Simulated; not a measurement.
# Rb3Au2Sb2, PBEsol: a self-consistent calculation at fixed positions

Program: an electronic-structure code (development build), plane waves with its own PAW datasets. The cell is a crystal's, with a point defect. It was generated, and needn't be a real material.

## Input

Lengths are in Å, energies in eV and positions fractional. Keys for the starting density, mixing and convergence are left out.

```yaml
crystal:
  lattice:
    - [3.302878, 5.608239, 0.299093]
    - [-2.818992, 5.328867, 0.055292]
    - [-2.706707, 1.912758, 6.955798]
  atoms:
    - { symbol: Rb, position: [0.535962, 0.02468, 0.507091] }
    - { symbol: Rb, position: [0.062395, 0.851264, 0.255848] }
    - { symbol: Rb, position: [0.902066, 0.230687, 0.743531] }
    - { symbol: Au, position: [0.463788, 0.54954, 0.964969] }
    - { symbol: Au, position: [0.020177, 0.500055, 0.017884] }
    - { symbol: Sb, position: [0.216976, 0.519587, 0.742568] }
    - { symbol: Sb, position: [0.745659, 0.500293, 0.234057] }
kpoints:
  mp_grid: { grid: [4, 4, 3], shift: [0.5, 0.0, 0.0] }
magnetization:
  spin_polarized: false
scf:
  occupations: { method: fermi_dirac }
  lower_state_search: "off"
hamiltonian:
  pseudopotentials: { kind: paw }
  xc: pbesol
basis:
  ecutwfc: 420
```

## Result

- Free energy: -48482.4040 eV per cell, -6926.0577 eV per atom (its zero depends on the PAW datasets)
- Energy extrapolated to zero smearing: -48482.3530 eV per cell
- Valence electrons: 95
- k-points at the start of the run: 24
- Spin: not polarised

Electrons near each atom are the smooth valence density's integral over a sphere (radii in Å: Rb 1.40, Au 1.40, Sb 1.40). The spheres may overlap, only waves up to 11 Å⁻¹ are summed, and the values aren't ionic charges.

| Atom | Electrons |
|---|---|
| Rb 1 | 7.46 |
| Rb 2 | 7.50 |
| Rb 3 | 7.50 |
| Au 4 | 17.89 |
| Au 5 | 18.17 |
| Sb 6 | 13.40 |
| Sb 7 | 13.37 |

Long-wave Fourier components of the smooth valence density, as its integral over the cell times exp(-iG·r), in electrons:

| h k l | d, Å | Re | Im |
|---|---|---|---|
| 0 0 1 | 6.993 | 26.7 | 2.23 |
| 1 0 0 | 5.473 | 7.71 | -2.62 |
| 1 1 0 | 5.195 | 3.38 | 1.60 |
| 1 1 1 | 4.955 | -10.3 | -1.01 |
| 0 1 1 | 4.945 | -28.3 | 1.47 |
| 1 0 -1 | 4.700 | -11.9 | -1.88 |
| 0 1 0 | 4.673 | -43.1 | 4.08 |
| 1 0 1 | 4.003 | 22.0 | -7.63 |
| 1 1 -1 | 3.669 | 18.0 | -4.98 |
| 0 1 2 | 3.606 | -5.67 | 2.88 |
| 0 0 2 | 3.496 | 0.07 | -0.72 |
| 1 1 2 | 3.424 | -12.4 | 12.3 |
| 0 1 -1 | 3.304 | -35.8 | 7.66 |
| 2 1 0 | 3.243 | 6.73 | 1.70 |

This state isn't known to be the ground state.
